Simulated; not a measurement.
# Ag12Lu3, a composed functional: a self-consistent calculation at fixed positions

Program: an electronic-structure code (development build), plane waves with its own PAW datasets. The cell is a slab in vacuum. It was generated, and needn't be a real material.

## Input

Lengths are in Å, energies in eV and positions fractional. Keys for the starting density, mixing and convergence are left out.

```yaml
crystal:
  lattice:
    - [4.26742, 0.0, 0.0]
    - [2.06572, 4.708232, 0.0]
    - [0.0, 0.0, 24.419458]
  atoms:
    - { symbol: Ag, position: [0.003197, 0.782801, 0.097751] }
    - { symbol: Ag, position: [0.47125, 0.727023, 0.302544] }
    - { symbol: Ag, position: [0.889823, 0.688597, 0.48928] }
    - { symbol: Ag, position: [0.705975, 0.349191, 0.145185] }
    - { symbol: Ag, position: [0.137306, 0.295369, 0.330393] }
    - { symbol: Ag, position: [0.56562, 0.270071, 0.534932] }
    - { symbol: Ag, position: [0.359766, 0.180957, 0.057016] }
    - { symbol: Ag, position: [0.766404, 0.137745, 0.25829] }
    - { symbol: Ag, position: [0.209957, 0.092801, 0.458641] }
    - { symbol: Ag, position: [0.607932, 0.599928, 0.023426] }
    - { symbol: Ag, position: [0.048413, 0.537096, 0.220848] }
    - { symbol: Ag, position: [0.524737, 0.495823, 0.419616] }
    - { symbol: Lu, position: [0.398293, 0.93397, 0.173396] }
    - { symbol: Lu, position: [0.859047, 0.906841, 0.376101] }
    - { symbol: Lu, position: [0.273586, 0.821072, 0.57505] }
kpoints:
  mp_grid: { grid: [5, 4, 1], shift: [0.0, 0.5, 0.0] }
magnetization:
  spin_polarized: false
scf:
  occupations: { method: fermi_dirac }
  lower_state_search: "off"
hamiltonian:
  pseudopotentials: { kind: paw }
  xc: { exchange: { b88: 0.38, pbe: 0.62 }, correlation: lyp }
basis:
  ecutwfc: 420
```

## Result

- Free energy: -135336.3058 eV per cell, -9022.4204 eV per atom (its zero depends on the PAW datasets)
- Energy extrapolated to zero smearing: -135336.1995 eV per cell
- Valence electrons: 303
- k-points at the start of the run: 10
- Spin: not polarised

Electrons near each atom are the smooth valence density's integral over a sphere (radii in Å: Ag 1.40, Lu 1.40). The spheres may overlap, only waves up to 11 Å⁻¹ are summed, and the values aren't ionic charges.

| Atom | Electrons |
|---|---|
| Ag 1 | 18.08 |
| Ag 2 | 18.13 |
| Ag 3 | 18.15 |
| Ag 4 | 18.14 |
| Ag 5 | 18.15 |
| Ag 6 | 18.10 |
| Ag 7 | 17.98 |
| Ag 8 | 18.13 |
| Ag 9 | 18.12 |
| Ag 10 | 17.92 |
| Ag 11 | 18.12 |
| Ag 12 | 18.11 |
| Lu 13 | 22.87 |
| Lu 14 | 22.88 |
| Lu 15 | 22.72 |

Long-wave Fourier components of the smooth valence density, as its integral over the cell times exp(-iG·r), in electrons:

| h k l | d, Å | Re | Im |
|---|---|---|---|
| 0 0 1 | 24.419 | -49.8 | -146 |
| 0 0 2 | 12.210 | 34.8 | -26.3 |
| 0 0 3 | 8.140 | -26.4 | -17.8 |
| 0 0 4 | 6.105 | 6.26 | -31.1 |
| 0 0 5 | 4.884 | 3.97 | 6.66 |
| 0 1 0 | 4.708 | 10.8 | 17.9 |
| 0 1 1 | 4.623 | -15.0 | -12.1 |
| 0 1 -1 | 4.623 | -9.61 | -2.38 |
| 0 1 2 | 4.393 | 2.09 | 4.02 |
| 0 1 -2 | 4.393 | -12.9 | 15.0 |
| 0 1 3 | 4.076 | -9.30 | 4.80 |
| 0 1 -3 | 4.076 | -3.80 | 3.19 |
| 0 0 6 | 4.070 | 0.90 | -21.9 |
| 1 0 0 | 3.908 | -18.7 | -4.14 |

This state isn't known to be the ground state.
